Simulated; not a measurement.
# SmBPd3, PBE: a self-consistent calculation at fixed positions

Program: an electronic-structure code (development build), plane waves with its own PAW datasets. The cell is strained, with displaced atoms. It was generated, and needn't be a real material.

## Input

Lengths are in Å, energies in eV and positions fractional. Keys for the starting density, mixing and convergence are left out.

```yaml
crystal:
  lattice:
    - [4.27075, -0.005616, -0.073057]
    - [-0.005616, 4.24453, 0.003055]
    - [-0.073057, 0.003055, 4.264833]
  atoms:
    - { symbol: Sm, position: [0.995893, 0.009705, 0.004227] }
    - { symbol: B, position: [0.497457, 0.50563, 0.507843] }
    - { symbol: Pd, position: [0.001887, 0.513622, 0.497781] }
    - { symbol: Pd, position: [0.495411, 0.998021, 0.505839] }
    - { symbol: Pd, position: [0.489528, 0.502448, 0.015772] }
kpoints:
  mp_grid: { grid: [4, 4, 4], shift: [0.5, 0.5, 0.0] }
magnetization:
  spin_polarized: false
scf:
  occupations: { method: fermi_dirac }
  lower_state_search: "off"
hamiltonian:
  pseudopotentials: { kind: paw }
  xc: pbe
basis:
  ecutwfc: 420
```

## Result

- Free energy: -29317.0953 eV per cell, -5863.4191 eV per atom (its zero depends on the PAW datasets)
- Energy extrapolated to zero smearing: -29316.6726 eV per cell
- Valence electrons: 73
- k-points at the start of the run: 32
- Spin: not polarised

Electrons near each atom are the smooth valence density's integral over a sphere (radii in Å: Sm 1.40, B 1.15, Pd 1.40). The spheres may overlap, only waves up to 11 Å⁻¹ are summed, and the values aren't ionic charges.

| Atom | Electrons |
|---|---|
| Sm 1 | 13.78 |
| B 2 | 3.19 |
| Pd 3 | 17.52 |
| Pd 4 | 17.53 |
| Pd 5 | 17.52 |

Long-wave Fourier components of the smooth valence density, as its integral over the cell times exp(-iG·r), in electrons:

| h k l | d, Å | Re | Im |
|---|---|---|---|
| 1 0 0 | 4.269 | -4.97 | -1.27 |
| 0 0 1 | 4.263 | -5.06 | -1.30 |
| 0 1 0 | 4.245 | -4.96 | 1.01 |
| 1 0 -1 | 3.069 | -1.50 | -0.31 |
| 1 -1 0 | 3.014 | -1.69 | 0.72 |
| 0 1 1 | 3.010 | -1.64 | -0.09 |
| 1 1 0 | 3.006 | -1.61 | 0.91 |
| 0 1 -1 | 3.006 | -1.66 | -3.00 |
| 1 0 1 | 2.966 | -1.67 | 0.22 |
| 1 -1 -1 | 2.491 | 35.2 | 3.55 |
| 1 1 -1 | 2.484 | 35.1 | 1.05 |
| 1 -1 1 | 2.432 | 34.5 | 0.86 |
| 1 1 1 | 2.430 | 34.4 | -1.58 |
| 2 0 0 | 2.134 | 30.5 | 1.65 |

This state isn't known to be the ground state.
